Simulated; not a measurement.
# Nb4B8Co4, PBE: a self-consistent calculation at fixed positions

Program: an electronic-structure code (development build), plane waves with its own PAW datasets. The cell is disordered. It was generated, and needn't be a real material.

## Input

Lengths are in Å, energies in eV and positions fractional. Keys for the starting density, mixing and convergence are left out.

```yaml
crystal:
  lattice:
    - [5.295304, -0.489373, -0.38373]
    - [0.440699, 6.619844, -0.316847]
    - [-0.048128, -0.523566, 4.846686]
  atoms:
    - { symbol: Nb, position: [0.599545, 0.288032, 0.670781] }
    - { symbol: Nb, position: [0.666853, 0.893234, 0.710141] }
    - { symbol: Nb, position: [0.165386, 0.056328, 0.67161] }
    - { symbol: Nb, position: [0.9165, 0.272637, 0.134505] }
    - { symbol: B, position: [0.319941, 0.249539, 0.294693] }
    - { symbol: B, position: [0.261319, 0.379494, 0.914375] }
    - { symbol: B, position: [0.228838, 0.62619, 0.133932] }
    - { symbol: B, position: [0.816549, 0.584009, 0.725621] }
    - { symbol: B, position: [0.033653, 0.369308, 0.594998] }
    - { symbol: B, position: [0.539444, 0.607939, 0.944418] }
    - { symbol: B, position: [0.532591, 0.410993, 0.155816] }
    - { symbol: B, position: [0.144678, 0.615083, 0.777639] }
    - { symbol: Co, position: [0.404396, 0.584591, 0.496276] }
    - { symbol: Co, position: [0.975203, 0.902226, 0.163318] }
    - { symbol: Co, position: [0.570974, 0.022345, 0.235688] }
    - { symbol: Co, position: [0.79852, 0.629812, 0.320497] }
kpoints:
  mp_grid: { grid: [4, 3, 4], shift: [0.5, 0.0, 0.0] }
magnetization:
  spin_polarized: false
scf:
  occupations: { method: fermi_dirac }
  lower_state_search: "off"
hamiltonian:
  pseudopotentials: { kind: paw }
  xc: pbe
basis:
  ecutwfc: 420
```

## Result

- Free energy: -39954.9023 eV per cell, -2497.1814 eV per atom (its zero depends on the PAW datasets)
- Energy extrapolated to zero smearing: -39954.7074 eV per cell
- Valence electrons: 144
- k-points at the start of the run: 24
- Spin: not polarised

Electrons near each atom are the smooth valence density's integral over a sphere (radii in Å: Nb 1.40, B 1.15, Co 1.39). The spheres may overlap, only waves up to 11 Å⁻¹ are summed, and the values aren't ionic charges.

| Atom | Electrons |
|---|---|
| Nb 1 | 12.00 |
| Nb 2 | 11.70 |
| Nb 3 | 11.45 |
| Nb 4 | 11.81 |
| B 5 | 3.07 |
| B 6 | 3.44 |
| B 7 | 3.04 |
| B 8 | 3.32 |
| B 9 | 3.13 |
| B 10 | 3.12 |
| B 11 | 3.46 |
| B 12 | 3.25 |
| Co 13 | 17.57 |
| Co 14 | 16.88 |
| Co 15 | 16.95 |
| Co 16 | 17.31 |

Long-wave Fourier components of the smooth valence density, as its integral over the cell times exp(-iG·r), in electrons:

| h k l | d, Å | Re | Im |
|---|---|---|---|
| 0 1 0 | 6.558 | 5.57 | 6.47 |
| 1 0 0 | 5.315 | -6.81 | 20.4 |
| 0 0 1 | 4.802 | -13.3 | -20.2 |
| 0 1 -1 | 4.202 | 4.82 | -2.78 |
| 1 -1 0 | 4.199 | 13.9 | 1.65 |
| 1 1 0 | 4.063 | 1.28 | 7.37 |
| 1 0 -1 | 3.706 | 3.14 | 14.3 |
| 0 1 1 | 3.613 | 24.8 | -11.7 |
| 1 0 1 | 3.436 | 33.9 | -5.84 |
| 1 1 -1 | 3.370 | -6.63 | -2.98 |
| 0 2 0 | 3.279 | 16.4 | -9.59 |
| 1 -1 1 | 3.227 | -10.6 | 0.25 |
| 1 -1 -1 | 3.099 | -0.97 | -2.79 |
| 0 2 -1 | 2.931 | 1.50 | 28.8 |

This state isn't known to be the ground state.
